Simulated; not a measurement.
# BaB2O5CuTe4Pt2, PBE: a self-consistent calculation at fixed positions

Program: an electronic-structure code (development build), plane waves with its own PAW datasets. The cell is a stack of two films. It was generated, and needn't be a real material.

## Input

Lengths are in Å, energies in eV and positions fractional. Keys for the starting density, mixing and convergence are left out.

```yaml
crystal:
  lattice:
    - [4.026269, 0.024314, 0.03604]
    - [0.141703, -5.455186, 0.058618]
    - [0.116317, -0.136047, 13.08397]
  atoms:
    - { symbol: Ba, position: [0.602996, 0.226224, 0.264689] }
    - { symbol: B, position: [0.144839, 0.25937, 0.055245] }
    - { symbol: B, position: [0.027957, 0.692296, 0.316492] }
    - { symbol: O, position: [0.139387, 0.914399, 0.36633] }
    - { symbol: O, position: [0.314187, 0.446022, 0.07062] }
    - { symbol: O, position: [0.84647, 0.718796, 0.236797] }
    - { symbol: O, position: [0.102113, 0.092294, 0.129287] }
    - { symbol: O, position: [0.12078, 0.482869, 0.371498] }
    - { symbol: Cu, position: [0.064227, 0.758693, 0.092694] }
    - { symbol: Te, position: [0.044096, 0.19432, 0.669289] }
    - { symbol: Te, position: [0.553424, 0.199486, 0.929684] }
    - { symbol: Te, position: [0.033096, 0.704786, 0.493301] }
    - { symbol: Te, position: [0.551359, 0.706641, 0.758839] }
    - { symbol: Pt, position: [0.561856, 0.455948, 0.579879] }
    - { symbol: Pt, position: [0.053631, 0.456115, 0.844223] }
kpoints:
  mp_grid: { grid: [5, 4, 2], shift: [0.0, 0.5, 0.5] }
magnetization:
  spin_polarized: false
scf:
  occupations: { method: fermi_dirac }
  lower_state_search: "off"
hamiltonian:
  pseudopotentials: { kind: paw }
  xc: pbe
basis:
  ecutwfc: 420
```

## Result

- Free energy: -68692.4038 eV per cell, -4579.4936 eV per atom (its zero depends on the PAW datasets)
- Energy extrapolated to zero smearing: -68692.3433 eV per cell
- Valence electrons: 165
- k-points at the start of the run: 20
- Spin: not polarised

Electrons near each atom are the smooth valence density's integral over a sphere (radii in Å: Ba 1.40, B 1.15, O 0.95, Cu 1.40, Te 1.40, Pt 1.40). The spheres may overlap, only waves up to 11 Å⁻¹ are summed, and the values aren't ionic charges.

| Atom | Electrons |
|---|---|
| Ba 1 | 7.33 |
| B 2 | 5.18 |
| B 3 | 5.53 |
| O 4 | 5.81 |
| O 5 | 5.94 |
| O 6 | 5.92 |
| O 7 | 5.90 |
| O 8 | 5.88 |
| Cu 9 | 18.63 |
| Te 10 | 14.06 |
| Te 11 | 14.15 |
| Te 12 | 14.32 |
| Te 13 | 14.07 |
| Pt 14 | 17.05 |
| Pt 15 | 17.06 |

Long-wave Fourier components of the smooth valence density, as its integral over the cell times exp(-iG·r), in electrons:

| h k l | d, Å | Re | Im |
|---|---|---|---|
| 0 0 1 | 13.080 | 4.47 | 13.3 |
| 0 0 2 | 6.540 | 0.63 | -11.5 |
| 0 1 0 | 5.455 | -29.3 | 5.22 |
| 0 1 1 | 5.073 | 26.8 | -25.0 |
| 0 1 -1 | 4.998 | -8.08 | 8.85 |
| 0 0 3 | 4.360 | -8.03 | -7.04 |
| 0 1 2 | 4.233 | 0.77 | -3.46 |
| 0 1 -2 | 4.146 | -10.2 | 5.37 |
| 1 0 0 | 4.025 | 26.2 | -13.3 |
| 1 0 1 | 3.866 | -7.24 | -24.9 |
| 1 0 -1 | 3.828 | 8.62 | 10.7 |
| 1 0 2 | 3.455 | -0.95 | -15.1 |
| 0 1 3 | 3.441 | 50.0 | -28.1 |
| 1 0 -2 | 3.402 | 4.78 | -3.84 |

This state isn't known to be the ground state.
